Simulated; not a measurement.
# F6In2, a composed functional: a self-consistent calculation at fixed positions

Program: an electronic-structure code (development build), plane waves with its own PAW datasets. The cell is strained, with displaced atoms. It was generated, and needn't be a real material.

## Input

Lengths are in Å, energies in eV and positions fractional. Keys for the starting density, mixing and convergence are left out.

```yaml
crystal:
  lattice:
    - [1.394896, -4.331182, -0.001457]
    - [-0.019414, 2.379314, -3.868135]
    - [6.070463, 4.312248, 0.02724]
  atoms:
    - { symbol: F, position: [0.852299, 0.781418, 0.745197] }
    - { symbol: F, position: [0.291472, 0.38627, 0.740706] }
    - { symbol: F, position: [0.66724, 0.17202, 0.745709] }
    - { symbol: F, position: [0.162354, 0.255929, 0.246177] }
    - { symbol: F, position: [0.787122, 0.687393, 0.244802] }
    - { symbol: F, position: [0.338097, 0.857099, 0.252426] }
    - { symbol: In, position: [0.997661, 0.967328, 0.007908] }
    - { symbol: In, position: [0.465702, 0.513218, 0.490372] }
kpoints:
  mp_grid: { grid: [3, 3, 2], shift: [0, 0, 0] }
magnetization:
  spin_polarized: false
scf:
  occupations: { method: fermi_dirac }
hamiltonian:
  pseudopotentials: { kind: paw }
  xc:
    exchange: hjs_pbesol
    correlation: pbesol
    exx: { coeff: 0.181, omega: 0.18 }
basis:
  ecutwfc: 420
```

## Result

The hybrid ran on the mesh above. Its free energy and density were then corrected to a 5×5×3 mesh, by adding the change that a PBEsol run showed between the two meshes.

- Free energy: -15894.3592 eV per cell, -1986.7949 eV per atom (its zero depends on the PAW datasets)
- Valence electrons: 68
- k-points at the start of the run: 10
- Spin: not polarised

Electrons near each atom are the smooth valence density's integral over a sphere (radii in Å: F 0.96, In 1.40). The spheres may overlap, only waves up to 11 Å⁻¹ are summed, and the values aren't ionic charges.

| Atom | Electrons |
|---|---|
| F 1 | 6.69 |
| F 2 | 6.70 |
| F 3 | 6.66 |
| F 4 | 6.71 |
| F 5 | 6.73 |
| F 6 | 6.73 |
| In 7 | 11.19 |
| In 8 | 11.13 |

Long-wave Fourier components of the smooth valence density, as its integral over the cell times exp(-iG·r), in electrons:

| h k l | d, Å | Re | Im |
|---|---|---|---|
| 0 0 1 | 6.988 | -0.51 | -1.14 |
| 1 0 0 | 3.873 | 0.65 | -1.91 |
| 0 1 0 | 3.872 | 0.53 | 3.43 |
| 1 -1 -1 | 3.863 | 1.76 | -3.90 |
| 1 -1 0 | 3.694 | 24.9 | 0.62 |
| 1 0 -1 | 3.689 | 25.9 | 4.43 |
| 0 1 1 | 3.673 | 24.6 | -0.39 |
| 0 0 2 | 3.494 | -19.5 | -1.73 |
| 0 1 -1 | 3.158 | 7.99 | 2.67 |
| 1 0 1 | 3.150 | 7.25 | -0.06 |
| 1 -1 -2 | 3.136 | 7.30 | 2.21 |
| 1 -1 1 | 2.881 | -0.99 | -4.01 |
| 1 0 -2 | 2.872 | -0.55 | 0.47 |
| 0 1 2 | 2.858 | -1.08 | 0.21 |

This state isn't known to be the ground state.
